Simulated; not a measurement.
# Ba2CoO6W, a composed functional: a self-consistent calculation at fixed positions

Program: an electronic-structure code (development build), plane waves with its own PAW datasets. The cell is strained, with displaced atoms. It was generated, and needn't be a real material.

## Input

Lengths are in Å, energies in eV and positions fractional. Keys for the starting density, mixing and convergence are left out.

```yaml
crystal:
  lattice:
    - [-0.095331, 3.954235, 4.03995]
    - [4.069093, -0.145381, 4.09]
    - [3.982029, 3.917221, -0.058317]
  atoms:
    - { symbol: Ba, position: [0.241356, 0.256202, 0.250673] }
    - { symbol: Ba, position: [0.744857, 0.753624, 0.752305] }
    - { symbol: Co, position: [0.98843, 0.004961, 0.003724] }
    - { symbol: O, position: [0.736854, 0.26861, 0.260289] }
    - { symbol: O, position: [0.26074, 0.739697, 0.26224] }
    - { symbol: O, position: [0.252408, 0.740749, 0.73985] }
    - { symbol: O, position: [0.748601, 0.246978, 0.735041] }
    - { symbol: O, position: [0.263948, 0.262942, 0.733591] }
    - { symbol: O, position: [0.73505, 0.734349, 0.266264] }
    - { symbol: W, position: [0.493495, 0.49921, 0.501465] }
kpoints:
  mp_grid: { grid: [4, 4, 4], shift: [0.0, 0.5, 0.0] }
magnetization:
  spin_polarized: false
scf:
  occupations: { method: fermi_dirac }
  lower_state_search: "off"
hamiltonian:
  pseudopotentials: { kind: paw }
  xc: { exchange: r2scan, correlation: pbesol }
basis:
  ecutwfc: 500
```

## Result

- Free energy: -30923.8182 eV per cell, -3092.3818 eV per atom (its zero depends on the PAW datasets)
- Energy extrapolated to zero smearing: -30923.7466 eV per cell
- Valence electrons: 87
- k-points at the start of the run: 32
- Spin: not polarised

Electrons near each atom are the smooth valence density's integral over a sphere (radii in Å: Ba 1.40, Co 1.39, O 0.95, W 1.40). The spheres may overlap, only waves up to 11 Å⁻¹ are summed, and the values aren't ionic charges.

| Atom | Electrons |
|---|---|
| Ba 1 | 7.39 |
| Ba 2 | 7.39 |
| Co 3 | 16.43 |
| O 4 | 5.78 |
| O 5 | 5.79 |
| O 6 | 5.76 |
| O 7 | 5.77 |
| O 8 | 5.78 |
| O 9 | 5.77 |
| W 10 | 13.38 |

Long-wave Fourier components of the smooth valence density, as its integral over the cell times exp(-iG·r), in electrons:

| h k l | d, Å | Re | Im |
|---|---|---|---|
| 0 1 0 | 4.795 | 2.19 | -0.49 |
| 1 0 0 | 4.717 | 2.69 | 0.68 |
| 0 0 1 | 4.658 | 1.86 | -0.25 |
| 1 1 1 | 4.569 | 1.45 | -0.10 |
| 1 1 0 | 4.093 | 23.3 | 0.94 |
| 0 1 1 | 4.070 | 23.2 | 0.56 |
| 1 0 1 | 4.004 | 23.2 | 1.23 |
| 1 -1 0 | 2.921 | 16.8 | 2.05 |
| 0 1 -1 | 2.901 | 16.8 | -0.77 |
| 1 0 -1 | 2.890 | 16.7 | 1.20 |
| 1 2 1 | 2.882 | 16.7 | 0.55 |
| 2 1 1 | 2.825 | 16.2 | 2.18 |
| 1 1 2 | 2.792 | 16.1 | -0.09 |
| 1 2 0 | 2.489 | 6.74 | -0.12 |

This state isn't known to be the ground state.
